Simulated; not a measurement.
# YTe4Ag2Cs2, PBEsol with spin-orbit coupling: a self-consistent calculation at fixed positions

Program: an electronic-structure code (development build), plane waves with its own PAW datasets. The cell is a known structure type with other elements put in, at an estimated volume. It was generated, and needn't be a real material.

## Input

Lengths are in Å, energies in eV and positions fractional. Keys for the starting density, mixing and convergence are left out.

```yaml
crystal:
  lattice:
    - [6.654915, 0.0, 0.0]
    - [3.327457, -7.75316, 0.0]
    - [0.0, 0.0, -6.665141]
  atoms:
    - { symbol: "Y", position: [0.0, 0.0, 0.0] }
    - { symbol: Te, position: [0.13618, 0.21242, 0.24098] }
    - { symbol: Te, position: [0.86382, 0.78758, 0.24098] }
    - { symbol: Te, position: [0.3486, 0.78758, 0.75902] }
    - { symbol: Te, position: [0.6514, 0.21242, 0.75902] }
    - { symbol: Ag, position: [0.0, 0.0, 0.5] }
    - { symbol: Ag, position: [0.5, 0.0, 0.0] }
    - { symbol: Cs, position: [0.5, 0.5, 0.2603] }
    - { symbol: Cs, position: [0.0, 0.5, 0.7397] }
kpoints:
  mp_grid: { grid: [3, 3, 3], shift: [0.0, 0.0, 0.5] }
magnetization:
  noncollinear: true
  spin_orbit: true
scf:
  occupations: { method: fermi_dirac, width: 0.1132 }
hamiltonian:
  pseudopotentials: { kind: paw_fr }
  xc: pbesol
basis:
  ecutwfc: 420
```

## Result

- Free energy: -57648.2815 eV per cell, -6405.3646 eV per atom (its zero depends on the PAW datasets)
- Energy extrapolated to zero smearing: -57648.1707 eV per cell
- Valence electrons: 131
- k-points at the start of the run: 27 (the crystal's symmetry wasn't imposed)
- Spin: spinor wavefunctions, with every site's spin moment under 0.01 μB

Electrons near each atom are the smooth valence density's integral over a sphere (radii in Å: Y 1.40, Te 1.40, Ag 1.40, Cs 1.40). The spheres may overlap, only waves up to 11 Å⁻¹ are summed, and the values aren't ionic charges.

| Atom | Electrons |
|---|---|
| Y 1 | 9.06 |
| Te 2 | 14.16 |
| Te 3 | 14.16 |
| Te 4 | 14.16 |
| Te 5 | 14.16 |
| Ag 6 | 17.99 |
| Ag 7 | 18.00 |
| Cs 8 | 6.67 |
| Cs 9 | 6.67 |

Long-wave Fourier components of the smooth valence density, as its integral over the cell times exp(-iG·r), in electrons:

| h k l | d, Å | Re | Im |
|---|---|---|---|
| 0 1 0 | 7.753 | 44.0 | 0.00 |
| 0 0 1 | 6.665 | 11.4 | 0.00 |
| 1 0 0 | 6.115 | 10.9 | 0.00 |
| 1 1 0 | 6.115 | 10.9 | 0.00 |
| 0 1 1 | 5.054 | 9.44 | 0.00 |
| 0 1 -1 | 5.054 | 9.44 | 0.00 |
| 1 0 1 | 4.506 | -23.5 | -20.1 |
| 1 0 -1 | 4.506 | -23.5 | 20.1 |
| 1 1 1 | 4.506 | -23.5 | 20.1 |
| 1 1 -1 | 4.506 | -23.5 | -20.1 |
| 1 -1 0 | 4.082 | 6.00 | 0.00 |
| 1 2 0 | 4.082 | 6.00 | 0.00 |
| 0 2 0 | 3.877 | 4.39 | 0.00 |
| 1 -1 1 | 3.481 | -21.7 | -46.1 |

This state isn't known to be the ground state.
